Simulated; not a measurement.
# BaNa2Cu2, a composed functional: a self-consistent calculation at fixed positions

Program: an electronic-structure code (development build), plane waves with its own PAW datasets. The cell is a known structure type with other elements put in, at an estimated volume. It was generated, and needn't be a real material.

## Input

Lengths are in Å, energies in eV and positions fractional. Keys for the starting density, mixing and convergence are left out.

```yaml
crystal:
  lattice:
    - [0.0, 3.992652, 0.0]
    - [3.992652, 0.0, 0.0]
    - [1.996326, 1.996326, -6.515484]
  atoms:
    - { symbol: Ba, position: [0.0, 0.0, 0.0] }
    - { symbol: Na, position: [0.3614, 0.3614, 0.2772] }
    - { symbol: Na, position: [0.6386, 0.6386, 0.7228] }
    - { symbol: Cu, position: [0.75, 0.25, 0.5] }
    - { symbol: Cu, position: [0.25, 0.75, 0.5] }
kpoints:
  mp_grid: { grid: [3, 3, 2], shift: [0, 0, 0] }
magnetization:
  spin_polarized: false
scf:
  occupations: { method: fermi_dirac, width: 0.1205 }
hamiltonian:
  pseudopotentials: { kind: paw }
  xc:
    exchange: pbe
    correlation: pbe
    exx: [{ coeff: 0.305, omega: 0.722 }, { coeff: 0.073 }]
basis:
  ecutwfc: 420
```

## Result

The hybrid ran on the mesh above. Its free energy and density were then corrected to a 5×5×3 mesh, by adding the change that a PBE run showed between the two meshes.

- Free energy: -22172.4737 eV per cell, -4434.4947 eV per atom (its zero depends on the PAW datasets)
- Valence electrons: 66
- k-points at the start of the run: 8
- Spin: not polarised

Electrons near each atom are the smooth valence density's integral over a sphere (radii in Å: Ba 1.40, Na 1.40, Cu 1.40). The spheres may overlap, only waves up to 11 Å⁻¹ are summed, and the values aren't ionic charges.

| Atom | Electrons |
|---|---|
| Ba 1 | 7.46 |
| Na 2 | 8.72 |
| Na 3 | 8.72 |
| Cu 4 | 18.36 |
| Cu 5 | 18.36 |

Long-wave Fourier components of the smooth valence density, as its integral over the cell times exp(-iG·r), in electrons:

| h k l | d, Å | Re | Im |
|---|---|---|---|
| 0 0 1 | 6.516 | -31.0 | 0.00 |
| 0 1 0 | 3.817 | -4.52 | 0.00 |
| 0 1 1 | 3.817 | -4.52 | 0.00 |
| 1 0 0 | 3.817 | -4.52 | 0.00 |
| 1 0 1 | 3.817 | -4.52 | 0.00 |
| 0 0 2 | 3.258 | 21.3 | 0.00 |
| 0 1 2 | 2.939 | 14.6 | 0.00 |
| 0 1 -1 | 2.939 | 14.6 | 0.00 |
| 1 0 2 | 2.939 | 14.6 | 0.00 |
| 1 0 -1 | 2.939 | 14.6 | 0.00 |
| 1 1 1 | 2.823 | -12.4 | 0.00 |
| 1 -1 0 | 2.823 | -12.4 | 0.00 |
| 1 1 0 | 2.591 | 27.6 | 0.00 |
| 1 1 2 | 2.591 | 27.6 | 0.00 |

This state isn't known to be the ground state.
